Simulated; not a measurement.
# Rh3Zn3Nd3, a composed functional: a self-consistent calculation at fixed positions

Program: an electronic-structure code (development build), plane waves with its own PAW datasets. The cell is a known structure type with other elements put in, then strained and with its atoms displaced. It was generated, and needn't be a real material.

## Input

Lengths are in Å, energies in eV and positions fractional. Keys for the starting density, mixing and convergence are left out.

```yaml
crystal:
  lattice:
    - [7.409564, -0.13415, -0.06064]
    - [-3.820959, 6.455855, -0.014438]
    - [-0.033326, -0.028403, 3.834431]
  atoms:
    - { symbol: Rh, position: [0.317016, 0.682658, 0.524292] }
    - { symbol: Rh, position: [0.649829, 0.325935, 0.571479] }
    - { symbol: Zn, position: [0.261181, 0.01432, 0.488032] }
    - { symbol: Zn, position: [0.781954, 0.781515, 0.465601] }
    - { symbol: Zn, position: [0.996425, 0.247351, 0.497668] }
    - { symbol: Rh, position: [0.980079, 0.996495, 0.006182] }
    - { symbol: Nd, position: [0.572951, 0.967329, 0.985062] }
    - { symbol: Nd, position: [0.358895, 0.433812, 0.018753] }
    - { symbol: Nd, position: [0.029177, 0.599038, 0.995271] }
kpoints:
  mp_grid: { grid: [3, 3, 5], shift: [0.5, 0.0, 0.0] }
magnetization:
  spin_polarized: false
scf:
  occupations: { method: fermi_dirac, width: 0.0682 }
  lower_state_search: "off"
hamiltonian:
  pseudopotentials: { kind: paw }
  xc: { exchange: { slater: 0.63, rpbe: 0.37 }, correlation: pbesol }
basis:
  ecutwfc: 420
```

## Result

- Free energy: -50246.6701 eV per cell, -5582.9633 eV per atom (its zero depends on the PAW datasets)
- Energy extrapolated to zero smearing: -50246.2143 eV per cell
- Valence electrons: 129
- k-points at the start of the run: 23
- Spin: not polarised

Electrons near each atom are the smooth valence density's integral over a sphere (radii in Å: Rh 1.40, Zn 1.40, Nd 1.40). The spheres may overlap, only waves up to 11 Å⁻¹ are summed, and the values aren't ionic charges.

| Atom | Electrons |
|---|---|
| Rh 1 | 16.56 |
| Rh 2 | 16.07 |
| Zn 3 | 11.28 |
| Zn 4 | 11.41 |
| Zn 5 | 11.35 |
| Rh 6 | 16.34 |
| Nd 7 | 11.69 |
| Nd 8 | 11.61 |
| Nd 9 | 11.69 |

Long-wave Fourier components of the smooth valence density, as the integral over the cell of the density times exp(-iG·r), in electrons:

| h k l | d, Å | Re | Im |
|---|---|---|---|
| 1 -1 0 | 6.510 | 0.00 | 6.79 |
| 0 1 0 | 6.385 | 6.60 | 3.90 |
| 1 0 0 | 6.307 | 6.00 | -5.53 |
| 0 0 1 | 3.834 | -14.2 | 4.15 |
| 1 -2 0 | 3.750 | 20.9 | -0.46 |
| 2 -1 0 | 3.703 | 22.5 | 10.2 |
| 1 1 0 | 3.634 | 15.7 | 4.51 |
| 1 -1 -1 | 3.314 | 6.37 | 14.0 |
| 0 1 -1 | 3.309 | 1.00 | 6.34 |
| 1 0 -1 | 3.308 | 10.5 | 4.36 |
| 1 -1 1 | 3.292 | 11.8 | -0.69 |
| 0 1 1 | 3.265 | 8.80 | -0.21 |
| 2 -2 0 | 3.255 | 4.77 | 4.05 |
| 1 0 1 | 3.244 | 6.18 | -4.53 |

This state isn't known to be the ground state. Spin polarisation was switched off, and a magnetic state may lie much lower.
